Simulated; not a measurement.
# Li2Co2F8, r2SCAN: a self-consistent calculation at fixed positions

Program: an electronic-structure code (development build), plane waves with its own PAW datasets. The cell matches entry 1000260 of the Crystallography Open Database, at 1.032 times its volume per atom.

## Input

Lengths are in Å, energies in eV and positions fractional. Keys for the starting density, mixing and convergence are left out.

```yaml
crystal:
  lattice:
    - [5.49305527, 0.0, 0.0]
    - [0.0, 4.70205289, 0.0]
    - [-2.28732786, 0.0, 5.10932765]
  atoms:
    - { symbol: Li, position: [0.5, 0.5, 0.0] }
    - { symbol: Li, position: [0.5, 0.0, 0.5] }
    - { symbol: Co, position: [0.0, 0.0, 0.0] }
    - { symbol: Co, position: [0.0, 0.5, 0.5] }
    - { symbol: F, position: [0.8532, 0.7948, 0.6684] }
    - { symbol: F, position: [0.1468, 0.2948, 0.8316] }
    - { symbol: F, position: [0.1468, 0.2052, 0.3316] }
    - { symbol: F, position: [0.8532, 0.7052, 0.1684] }
    - { symbol: F, position: [0.3246, 0.6853, 0.6213] }
    - { symbol: F, position: [0.6754, 0.1853, 0.8787] }
    - { symbol: F, position: [0.6754, 0.3147, 0.3787] }
    - { symbol: F, position: [0.3246, 0.8147, 0.1213] }
kpoints:
  mp_grid: { grid: [4, 4, 4], shift: [0.0, 0.5, 0.5] }
magnetization:
  spin_polarized: false
scf:
  occupations: { method: fermi_dirac }
  lower_state_search: "off"
hamiltonian:
  pseudopotentials: { kind: paw }
  xc: r2scan
basis:
  ecutwfc: 500
```

## Result

- Free energy: -17156.9822 eV per cell, -1429.7485 eV per atom (its zero depends on the PAW datasets)
- Energy extrapolated to zero smearing: -17156.9749 eV per cell
- Valence electrons: 96
- k-points at the start of the run: 16
- Spin: not polarised

Electrons near each atom are the smooth valence density's integral over a sphere (radii in Å: Li 1.40, Co 1.39, F 0.96). The spheres may overlap, only waves up to 11 Å⁻¹ are summed, and the values aren't ionic charges.

| Atom | Electrons |
|---|---|
| Li 1 | 3.23 |
| Li 2 | 3.23 |
| Co 3 | 17.12 |
| Co 4 | 17.12 |
| F 5 | 6.70 |
| F 6 | 6.70 |
| F 7 | 6.70 |
| F 8 | 6.70 |
| F 9 | 6.73 |
| F 10 | 6.73 |
| F 11 | 6.73 |
| F 12 | 6.73 |

Long-wave Fourier components of the smooth valence density, as its integral over the cell times exp(-iG·r), in electrons:

| h k l | d, Å | Re | Im |
|---|---|---|---|
| 1 0 0 | 5.014 | 28.5 | 0.00 |
| 0 1 1 | 3.460 | 25.8 | 0.00 |
| 0 1 -1 | 3.460 | 25.8 | 0.00 |
| 1 1 0 | 3.430 | 1.55 | 0.00 |
| 1 -1 0 | 3.430 | -1.55 | 0.00 |
| 1 1 -1 | 3.307 | 34.6 | 0.00 |
| 1 -1 -1 | 3.307 | 34.6 | 0.00 |
| 1 0 -2 | 2.782 | 17.7 | 0.00 |
| 0 0 2 | 2.555 | 16.7 | 0.00 |
| 1 1 1 | 2.538 | 13.1 | 0.00 |
| 1 -1 1 | 2.538 | 13.1 | 0.00 |
| 2 0 0 | 2.507 | 8.68 | 0.00 |
| 1 1 -2 | 2.394 | 6.74 | 0.00 |
| 1 -1 -2 | 2.394 | -6.74 | 0.00 |

This state isn't known to be the ground state.
